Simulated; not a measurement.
# Nb4Ni4Ge4, r2SCAN +U: a self-consistent calculation at fixed positions

Program: an electronic-structure code (development build), plane waves with its own PAW datasets. The cell is a slab in vacuum. It was generated, and needn't be a real material.

## Input

Lengths are in Å, energies in eV and positions fractional. Keys for the starting density, mixing and convergence are left out.

```yaml
crystal:
  lattice:
    - [6.23021, 0.0, 0.0]
    - [-0.08793, -8.047145, 0.0]
    - [0.0, 0.0, 19.57049809]
  atoms:
    - { symbol: Nb, position: [0.022752, 0.874642, 0.56526573] }
    - { symbol: Nb, position: [0.488194, 0.363626, 0.56567278] }
    - { symbol: Nb, position: [0.514232, 0.976899, 0.54041954] }
    - { symbol: Nb, position: [0.977163, 0.491977, 0.5466567] }
    - { symbol: Ni, position: [0.159491, 0.185251, 0.50279038] }
    - { symbol: Ni, position: [0.341764, 0.666907, 0.50419416] }
    - { symbol: Ni, position: [0.671094, 0.456995, 0.4467921] }
    - { symbol: Ni, position: [0.839279, 0.961027, 0.43432722] }
    - { symbol: Ge, position: [0.280591, 0.417376, 0.43967682] }
    - { symbol: Ge, position: [0.228226, 0.933055, 0.44394949] }
    - { symbol: Ge, position: [0.773257, 0.209561, 0.49201772] }
    - { symbol: Ge, position: [0.72126, 0.70132, 0.4905735] }
kpoints:
  mp_grid: { grid: [3, 3, 1], shift: [0.0, 0.5, 0.0] }
magnetization:
  spin_polarized: false
scf:
  occupations: { method: fermi_dirac }
  lower_state_search: "off"
hamiltonian:
  pseudopotentials: { kind: paw }
  xc: r2scan
  hubbard:
    projectors: all-electron-ortho-atomic
    sites:
      - { species: Nb, l: d, u: 3.48, j: 0.94 }
      - { species: Ni, l: d, u: 5.53, j: 0.47 }
efield:
  axis: 3
  dipole_correction: true
  amplitude: -0.214
basis:
  ecutwfc: 500
```

## Result

- Free energy: -58814.9140 eV per cell, -4901.2428 eV per atom (its zero depends on the PAW datasets)
- Energy extrapolated to zero smearing: -58814.7364 eV per cell
- Valence electrons: 180
- k-points at the start of the run: 5
- Spin: not polarised

Electrons near each atom are the smooth valence density's integral over a sphere (radii in Å: Nb 1.40, Ni 1.38, Ge 1.40). The spheres may overlap, only waves up to 11 Å⁻¹ are summed, and the values aren't ionic charges.

| Atom | Electrons |
|---|---|
| Nb 1 | 11.02 |
| Nb 2 | 11.07 |
| Nb 3 | 11.12 |
| Nb 4 | 11.08 |
| Ni 5 | 17.83 |
| Ni 6 | 17.77 |
| Ni 7 | 17.91 |
| Ni 8 | 17.58 |
| Ge 9 | 12.89 |
| Ge 10 | 12.98 |
| Ge 11 | 13.25 |
| Ge 12 | 13.32 |

Eigenvalues of the Hubbard occupation matrices (for one spin):

- Nb 1 4d: 0.17 0.20 0.27 0.66 0.72
- Nb 2 4d: 0.16 0.21 0.39 0.55 0.71
- Nb 3 4d: 0.20 0.23 0.37 0.61 0.66
- Nb 4 4d: 0.15 0.22 0.37 0.60 0.70
- Ni 5 3d: 0.85 0.89 0.90 0.93 0.95
- Ni 6 3d: 0.85 0.89 0.91 0.93 0.94
- Ni 7 3d: 0.84 0.89 0.93 0.94 0.96
- Ni 8 3d: 0.84 0.89 0.92 0.95 0.96

Long-wave Fourier components of the smooth valence density, as the integral over the cell of the density times exp(-iG·r), in electrons:

| h k l | d, Å | Re | Im |
|---|---|---|---|
| 0 0 1 | 19.570 | -170 | -6.56 |
| 0 0 2 | 9.785 | 144 | 12.7 |
| 0 1 0 | 8.047 | -1.23 | -2.09 |
| 0 1 1 | 7.442 | 1.14 | 0.58 |
| 0 1 -1 | 7.442 | 1.96 | 3.46 |
| 0 0 3 | 6.524 | -108 | -17.7 |
| 1 0 0 | 6.230 | -0.47 | 0.90 |
| 0 1 2 | 6.215 | -1.56 | 0.50 |
| 0 1 -2 | 6.215 | -3.23 | -4.18 |
| 1 0 1 | 5.936 | 4.54 | -0.98 |
| 1 0 -1 | 5.936 | -2.98 | -0.21 |
| 1 0 2 | 5.255 | -8.78 | 0.28 |
| 1 0 -2 | 5.255 | 5.54 | -0.88 |
| 0 1 3 | 5.067 | 2.20 | -0.74 |

This state isn't known to be the ground state. Spin polarisation was switched off, and a magnetic state may lie much lower.
